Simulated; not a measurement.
# LaAg4Sb2, a composed functional: a self-consistent calculation at fixed positions

Program: an electronic-structure code (development build), plane waves with its own PAW datasets. The cell is a known structure type with other elements put in, at an estimated volume. It was generated, and needn't be a real material.

## Input

Lengths are in Å, energies in eV and positions fractional. Keys for the starting density, mixing and convergence are left out.

```yaml
crystal:
  lattice:
    - [2.336807, 4.047462, 0.0]
    - [-2.336807, 4.047462, 0.0]
    - [0.0, -2.698308, 8.142066]
  atoms:
    - { symbol: La, position: [0.0, 0.0, 0.0] }
    - { symbol: Ag, position: [0.14196, 0.14196, 0.42588] }
    - { symbol: Ag, position: [0.85804, 0.85804, 0.57412] }
    - { symbol: Ag, position: [0.43411, 0.43411, 0.30233] }
    - { symbol: Ag, position: [0.56589, 0.56589, 0.69767] }
    - { symbol: Sb, position: [0.25634, 0.25634, 0.76902] }
    - { symbol: Sb, position: [0.74366, 0.74366, 0.23098] }
kpoints:
  mp_grid: { grid: [5, 5, 3], shift: [0.0, 0.0, 0.5] }
magnetization:
  spin_polarized: false
scf:
  occupations: { method: fermi_dirac }
  lower_state_search: "off"
hamiltonian:
  pseudopotentials: { kind: paw }
  xc:
    exchange: { pbe: { weight: 1.0, kappa: 1.135, mu: 0.1309 } }
    correlation: { pbe: { weight: 1.0, beta: 0.0899 } }
basis:
  ecutwfc: 420
```

## Result

- Free energy: -49006.8152 eV per cell, -7000.9736 eV per atom (its zero depends on the PAW datasets)
- Energy extrapolated to zero smearing: -49006.7835 eV per cell
- Valence electrons: 117
- k-points at the start of the run: 24
- Spin: not polarised

Electrons near each atom are the smooth valence density's integral over a sphere (radii in Å: La 1.40, Ag 1.40, Sb 1.40). The spheres may overlap, only waves up to 11 Å⁻¹ are summed, and the values aren't ionic charges.

| Atom | Electrons |
|---|---|
| La 1 | 8.19 |
| Ag 2 | 18.06 |
| Ag 3 | 18.06 |
| Ag 4 | 18.12 |
| Ag 5 | 18.12 |
| Sb 6 | 13.20 |
| Sb 7 | 13.20 |

Long-wave Fourier components of the smooth valence density, as its integral over the cell times exp(-iG·r), in electrons:

| h k l | d, Å | Re | Im |
|---|---|---|---|
| 0 0 1 | 8.142 | -30.8 | 0.00 |
| 0 0 2 | 4.071 | -21.0 | 0.00 |
| 1 1 -1 | 3.993 | -3.58 | 0.00 |
| 0 1 0 | 3.993 | -3.57 | 0.00 |
| 1 0 0 | 3.993 | -3.57 | 0.00 |
| 1 1 0 | 3.842 | -1.89 | 0.00 |
| 0 1 -1 | 3.842 | -1.88 | 0.00 |
| 1 0 -1 | 3.842 | -1.88 | 0.00 |
| 1 1 -2 | 3.374 | -3.26 | 0.00 |
| 0 1 1 | 3.374 | -3.27 | 0.00 |
| 1 0 1 | 3.374 | -3.27 | 0.00 |
| 0 1 -2 | 3.117 | 6.47 | 0.00 |
| 1 0 -2 | 3.117 | 6.47 | 0.00 |
| 1 1 1 | 3.117 | 6.46 | 0.00 |

This state isn't known to be the ground state.
